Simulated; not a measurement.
# Ni4Se8, PBE: a self-consistent calculation at fixed positions

Program: an electronic-structure code (development build), plane waves with its own PAW datasets. The cell is a known structure type with other elements put in, then strained and with its atoms displaced. It was generated, and needn't be a real material.

## Input

Lengths are in Å, energies in eV and positions fractional. Keys for the starting density, mixing and convergence are left out.

```yaml
crystal:
  lattice:
    - [6.050419, 0.055194, 0.096142]
    - [0.055194, 6.122097, -0.059742]
    - [0.096142, -0.059742, 5.886028]
  atoms:
    - { symbol: Ni, position: [0.023323, 0.954506, 0.025082] }
    - { symbol: Ni, position: [0.508486, 0.979768, 0.52921] }
    - { symbol: Ni, position: [0.516392, 0.514361, 0.956478] }
    - { symbol: Ni, position: [0.01682, 0.521435, 0.506501] }
    - { symbol: Se, position: [0.367295, 0.353533, 0.372071] }
    - { symbol: Se, position: [0.126879, 0.581618, 0.879409] }
    - { symbol: Se, position: [0.86732, 0.072962, 0.5829] }
    - { symbol: Se, position: [0.569123, 0.955778, 0.098838] }
    - { symbol: Se, position: [0.611825, 0.614707, 0.590181] }
    - { symbol: Se, position: [0.911283, 0.38657, 0.090993] }
    - { symbol: Se, position: [0.08751, 0.860024, 0.378874] }
    - { symbol: Se, position: [0.394783, 0.084983, 0.864822] }
kpoints:
  mp_grid: { grid: [3, 3, 3], shift: [0.0, 0.5, 0.5] }
magnetization:
  spin_polarized: false
scf:
  occupations: { method: fermi_dirac }
  lower_state_search: "off"
hamiltonian:
  pseudopotentials: { kind: paw }
  xc: pbe
basis:
  ecutwfc: 420
```

## Result

- Free energy: -67109.5540 eV per cell, -5592.4628 eV per atom (its zero depends on the PAW datasets)
- Energy extrapolated to zero smearing: -67109.4198 eV per cell
- Valence electrons: 200
- k-points at the start of the run: 14
- Spin: not polarised

Electrons near each atom are the smooth valence density's integral over a sphere (radii in Å: Ni 1.38, Se 1.40). The spheres may overlap, only waves up to 11 Å⁻¹ are summed, and the values aren't ionic charges.

| Atom | Electrons |
|---|---|
| Ni 1 | 17.57 |
| Ni 2 | 18.00 |
| Ni 3 | 17.45 |
| Ni 4 | 17.74 |
| Se 5 | 14.92 |
| Se 6 | 15.29 |
| Se 7 | 15.20 |
| Se 8 | 15.58 |
| Se 9 | 15.08 |
| Se 10 | 15.15 |
| Se 11 | 15.42 |
| Se 12 | 15.80 |

Long-wave Fourier components of the smooth valence density, as its integral over the cell times exp(-iG·r), in electrons:

| h k l | d, Å | Re | Im |
|---|---|---|---|
| 0 1 0 | 6.120 | 4.73 | 7.61 |
| 1 0 0 | 6.047 | -1.01 | -5.22 |
| 0 0 1 | 5.883 | -1.77 | 4.71 |
| 1 1 0 | 4.342 | -8.96 | 11.2 |
| 1 0 1 | 4.287 | -4.06 | -17.2 |
| 0 1 -1 | 4.285 | 3.07 | 0.54 |
| 1 -1 0 | 4.262 | -9.65 | -3.52 |
| 0 1 1 | 4.199 | -5.55 | -9.67 |
| 1 0 -1 | 4.150 | 0.94 | 6.17 |
| 1 -1 1 | 3.514 | 0.67 | -8.76 |
| 1 1 1 | 3.509 | 20.7 | -12.2 |
| 1 1 -1 | 3.479 | 11.8 | -4.96 |
| 1 -1 -1 | 3.392 | 9.81 | -3.67 |
| 0 2 0 | 3.060 | 76.5 | 4.19 |

This state isn't known to be the ground state.
